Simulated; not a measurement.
# Zr2Os4, r2SCAN: a self-consistent calculation at fixed positions

Program: an electronic-structure code (development build), plane waves with its own PAW datasets. The cell is a known structure type with other elements put in, then strained and with its atoms displaced. It was generated, and needn't be a real material.

## Input

Lengths are in Å, energies in eV and positions fractional. Keys for the starting density, mixing and convergence are left out.

```yaml
crystal:
  lattice:
    - [0.03808, 3.488249, 3.274962]
    - [3.735308, -0.151901, 3.464943]
    - [3.765119, 3.708041, -0.181711]
  atoms:
    - { symbol: Zr, position: [0.001377, 0.970506, 0.020862] }
    - { symbol: Zr, position: [0.235482, 0.23492, 0.238158] }
    - { symbol: Os, position: [0.636194, 0.636553, 0.62365] }
    - { symbol: Os, position: [0.150965, 0.644237, 0.604024] }
    - { symbol: Os, position: [0.611959, 0.675551, 0.100712] }
    - { symbol: Os, position: [0.609779, 0.108415, 0.630902] }
kpoints:
  mp_grid: { grid: [5, 4, 4], shift: [0.5, 0.5, 0.0] }
magnetization:
  spin_polarized: false
scf:
  occupations: { method: fermi_dirac }
  lower_state_search: "off"
hamiltonian:
  pseudopotentials: { kind: paw }
  xc: r2scan
basis:
  ecutwfc: 500
```

## Result

- Free energy: -53980.8761 eV per cell, -8996.8127 eV per atom (its zero depends on the PAW datasets)
- Energy extrapolated to zero smearing: -53980.8073 eV per cell
- Valence electrons: 88
- k-points at the start of the run: 40
- Spin: not polarised

Electrons near each atom are the smooth valence density's integral over a sphere (radii in Å: Zr 1.40, Os 1.40). The spheres may overlap, only waves up to 11 Å⁻¹ are summed, and the values aren't ionic charges.

| Atom | Electrons |
|---|---|
| Zr 1 | 10.28 |
| Zr 2 | 10.19 |
| Os 3 | 15.55 |
| Os 4 | 15.54 |
| Os 5 | 15.48 |
| Os 6 | 15.45 |

Long-wave Fourier components of the smooth valence density, as its integral over the cell times exp(-iG·r), in electrons:

| h k l | d, Å | Re | Im |
|---|---|---|---|
| 0 0 1 | 4.343 | -7.79 | 8.11 |
| 0 1 0 | 4.300 | -2.39 | 15.0 |
| 1 1 1 | 4.049 | -9.91 | -8.75 |
| 1 0 0 | 3.996 | -9.96 | 6.25 |
| 0 1 1 | 3.731 | 0.59 | -0.93 |
| 1 0 1 | 3.658 | -2.21 | -2.48 |
| 1 1 0 | 3.447 | -3.06 | -0.32 |
| 0 1 -1 | 2.650 | 10.4 | 1.58 |
| 1 1 2 | 2.637 | 9.62 | 2.52 |
| 1 -1 0 | 2.588 | 8.97 | 2.48 |
| 1 2 1 | 2.537 | 8.49 | -2.66 |
| 1 0 -1 | 2.527 | 9.50 | 3.82 |
| 2 1 1 | 2.388 | 8.46 | 6.97 |
| 1 0 2 | 2.277 | 10.5 | 12.7 |

This state isn't known to be the ground state.
